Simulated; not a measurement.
# CaGa2, a composed functional: a self-consistent calculation at fixed positions

Program: an electronic-structure code (development build), plane waves with its own PAW datasets. The cell is a known structure type with other elements put in, then strained and with its atoms displaced. It was generated, and needn't be a real material.

## Input

Lengths are in Å, energies in eV and positions fractional. Keys for the starting density, mixing and convergence are left out.

```yaml
crystal:
  lattice:
    - [4.144128, -0.015607, -0.020451]
    - [-2.08558, 3.524592, -0.006389]
    - [-0.0202, -0.01895, 4.114741]
  atoms:
    - { symbol: Ca, position: [0.875486, 0.962761, 0.004877] }
    - { symbol: Ga, position: [0.376958, 0.67632, 0.484041] }
    - { symbol: Ga, position: [0.715837, 0.369212, 0.474692] }
kpoints:
  mp_grid: { grid: [5, 5, 5], shift: [0.0, 0.5, 0.0] }
magnetization:
  spin_polarized: false
scf:
  occupations: { method: fermi_dirac }
  lower_state_search: "off"
hamiltonian:
  pseudopotentials: { kind: paw }
  xc:
    exchange: { pbe: { weight: 1.0, kappa: 0.724, mu: 0.2615 } }
    correlation: pbe
basis:
  ecutwfc: 420
```

## Result

- Free energy: -9427.1442 eV per cell, -3142.3814 eV per atom (its zero depends on the PAW datasets)
- Energy extrapolated to zero smearing: -9427.1217 eV per cell
- Valence electrons: 36
- k-points at the start of the run: 63
- Spin: not polarised

Electrons near each atom are the smooth valence density's integral over a sphere (radii in Å: Ca 1.40, Ga 1.40). The spheres may overlap, only waves up to 11 Å⁻¹ are summed, and the values aren't ionic charges.

| Atom | Electrons |
|---|---|
| Ca 1 | 8.62 |
| Ga 2 | 12.37 |
| Ga 3 | 12.35 |

Long-wave Fourier components of the smooth valence density, as its integral over the cell times exp(-iG·r), in electrons:

| h k l | d, Å | Re | Im |
|---|---|---|---|
| 0 0 1 | 4.114 | -13.9 | -2.96 |
| 1 -1 0 | 3.582 | -3.27 | 4.69 |
| 1 0 0 | 3.558 | -4.72 | 7.33 |
| 0 1 0 | 3.517 | -4.98 | 3.09 |
| 1 0 -1 | 2.709 | 10.7 | 0.46 |
| 1 -1 -1 | 2.707 | 12.0 | 0.56 |
| 1 -1 1 | 2.697 | 11.6 | 2.37 |
| 0 1 -1 | 2.686 | 14.6 | -1.41 |
| 1 0 1 | 2.674 | 12.3 | 2.03 |
| 0 1 1 | 2.661 | 14.1 | 0.88 |
| 2 -1 0 | 2.072 | 13.6 | -2.29 |
| 0 0 2 | 2.057 | 17.4 | 3.40 |
| 1 -2 0 | 2.047 | 17.4 | 1.07 |
| 1 1 0 | 2.034 | 14.5 | -2.69 |

This state isn't known to be the ground state.
